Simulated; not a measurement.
# TmRh2InGe, a composed functional: a self-consistent calculation at fixed positions

Program: an electronic-structure code (development build), plane waves with its own PAW datasets. The cell is a crystal's, with a point defect. It was generated, and needn't be a real material.

## Input

Lengths are in Å, energies in eV and positions fractional. Keys for the starting density, mixing and convergence are left out.

```yaml
crystal:
  lattice:
    - [-0.098407, 4.176951, 0.079768]
    - [4.262409, -0.098407, -0.091355]
    - [2.195875, 1.939842, -5.200074]
  atoms:
    - { symbol: Tm, position: [0.975707, 0.955007, 0.031062] }
    - { symbol: Rh, position: [0.721154, 0.191225, 0.466071] }
    - { symbol: Rh, position: [0.194536, 0.692192, 0.505133] }
    - { symbol: In, position: [0.312525, 0.373822, 0.255167] }
    - { symbol: Ge, position: [0.631458, 0.678473, 0.713502] }
kpoints:
  mp_grid: { grid: [5, 5, 4], shift: [0.0, 0.0, 0.5] }
magnetization:
  spin_polarized: false
scf:
  occupations: { method: gaussian, width: 0.0277 }
  lower_state_search: standard
hamiltonian:
  pseudopotentials: { kind: paw }
  xc: { exchange: r2scan, correlation: pbe }
basis:
  ecutwfc: 500
```

## Result

- Free energy: -35663.6721 eV per cell, -7132.7344 eV per atom (its zero depends on the PAW datasets)
- Energy extrapolated to zero smearing: -35663.6668 eV per cell
- Valence electrons: 84
- k-points at the start of the run: 50
- Spin: not polarised

Electrons near each atom are the smooth valence density's integral over a sphere (radii in Å: Tm 1.40, Rh 1.40, In 1.40, Ge 1.40). The spheres may overlap, only waves up to 11 Å⁻¹ are summed, and the values aren't ionic charges.

| Atom | Electrons |
|---|---|
| Tm 1 | 20.82 |
| Rh 2 | 16.89 |
| Rh 3 | 16.61 |
| In 4 | 12.19 |
| Ge 5 | 13.78 |

Long-wave Fourier components of the smooth valence density, as its integral over the cell times exp(-iG·r), in electrons:

| h k l | d, Å | Re | Im |
|---|---|---|---|
| 0 0 1 | 5.188 | -12.4 | -5.23 |
| 0 1 1 | 3.997 | -0.05 | -0.09 |
| 1 0 0 | 3.921 | 8.86 | 2.89 |
| 0 1 0 | 3.881 | 6.02 | 8.38 |
| 1 0 1 | 3.822 | 4.27 | -5.71 |
| 1 -1 0 | 3.049 | 10.6 | 5.92 |
| 1 1 1 | 2.914 | 15.6 | -9.00 |
| 0 1 2 | 2.741 | 31.4 | -0.06 |
| 1 0 -1 | 2.712 | 24.3 | 6.42 |
| 1 -1 -1 | 2.697 | 31.3 | -5.53 |
| 0 1 -1 | 2.631 | 28.6 | 4.77 |
| 1 0 2 | 2.616 | 22.6 | -1.96 |
| 0 0 2 | 2.594 | 16.5 | -5.73 |
| 1 -1 1 | 2.566 | 29.9 | -3.30 |

This state isn't known to be the ground state.
